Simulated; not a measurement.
# Ni2Sb2, PBE +U: a self-consistent calculation at fixed positions

Program: an electronic-structure code (development build), plane waves with its own PAW datasets. The cell is a known structure type with other elements put in, at an estimated volume. It was generated, and needn't be a real material.

## Input

Lengths are in Å, energies in eV and positions fractional. Keys for the starting density, mixing and convergence are left out.

```yaml
crystal:
  lattice:
    - [2.78763107, 2.78763107, 0.0]
    - [-2.78763107, 2.78763107, 0.0]
    - [0.0, 0.0, 5.57526214]
  atoms:
    - { symbol: Ni, position: [0.0, 0.0, 0.0], spin: 3.0 }
    - { symbol: Ni, position: [0.5, 0.5, 0.5], spin: 3.0 }
    - { symbol: Sb, position: [0.0, 0.0, 0.5] }
    - { symbol: Sb, position: [0.5, 0.5, 0.0] }
kpoints:
  mp_grid: { grid: [5, 5, 3], shift: [0.0, 0.0, 0.5] }
magnetization:
  spin_polarized: true
scf:
  occupations: { method: gaussian, width: 0.0148 }
hamiltonian:
  pseudopotentials: { kind: paw }
  xc: pbe
  hubbard:
    projectors: all-electron-ortho-atomic
    sites: [{ species: Ni, l: d, u_eff: 5.2 }]
basis:
  ecutwfc: 420
```

## Result

- Free energy: -24643.8081 eV per cell, -6160.9520 eV per atom (its zero depends on the PAW datasets)
- Energy extrapolated to zero smearing: -24643.8080 eV per cell
- Valence electrons: 66
- k-points at the start of the run: 38 (the crystal's symmetry wasn't imposed)
- Spin: collinear
- Total spin moment of the cell: about 1.5 μB

Electrons near each atom are the smooth valence density's integral over a sphere (radii in Å: Ni 1.38, Sb 1.40). The spheres may overlap, only waves up to 11 Å⁻¹ are summed, and the values aren't ionic charges. The spin moments are the program's own, from other spheres that don't overlap.

| Atom | Electrons | Spin moment, μB |
|---|---|---|
| Ni 1 | 17.30 | 0.88 |
| Ni 2 | 17.30 | 0.88 |
| Sb 3 | 12.98 | -0.08 |
| Sb 4 | 12.98 | -0.08 |

Long-wave Fourier components of the smooth valence density, as its integral over the cell times exp(-iG·r), in electrons:

| h k l | d, Å | Re | Im |
|---|---|---|---|
| 0 1 1 | 3.219 | 9.42 | 0.00 |
| 0 1 -1 | 3.219 | 9.42 | 0.00 |
| 1 0 1 | 3.219 | 9.42 | 0.00 |
| 1 0 -1 | 3.219 | 9.42 | 0.00 |
| 0 0 2 | 2.788 | 42.7 | 0.00 |
| 1 1 0 | 2.788 | 42.7 | 0.00 |
| 1 -1 0 | 2.788 | 42.7 | 0.00 |
| 1 1 1 | 2.493 | 0.04 | 0.00 |
| 1 1 -1 | 2.493 | 0.04 | 0.00 |
| 1 -1 1 | 2.493 | -0.04 | 0.00 |
| 1 -1 -1 | 2.493 | -0.04 | 0.00 |
| 0 2 0 | 1.971 | 32.3 | 0.00 |
| 1 1 2 | 1.971 | 32.3 | 0.00 |
| 1 1 -2 | 1.971 | 32.3 | 0.00 |

This state isn't known to be the ground state.
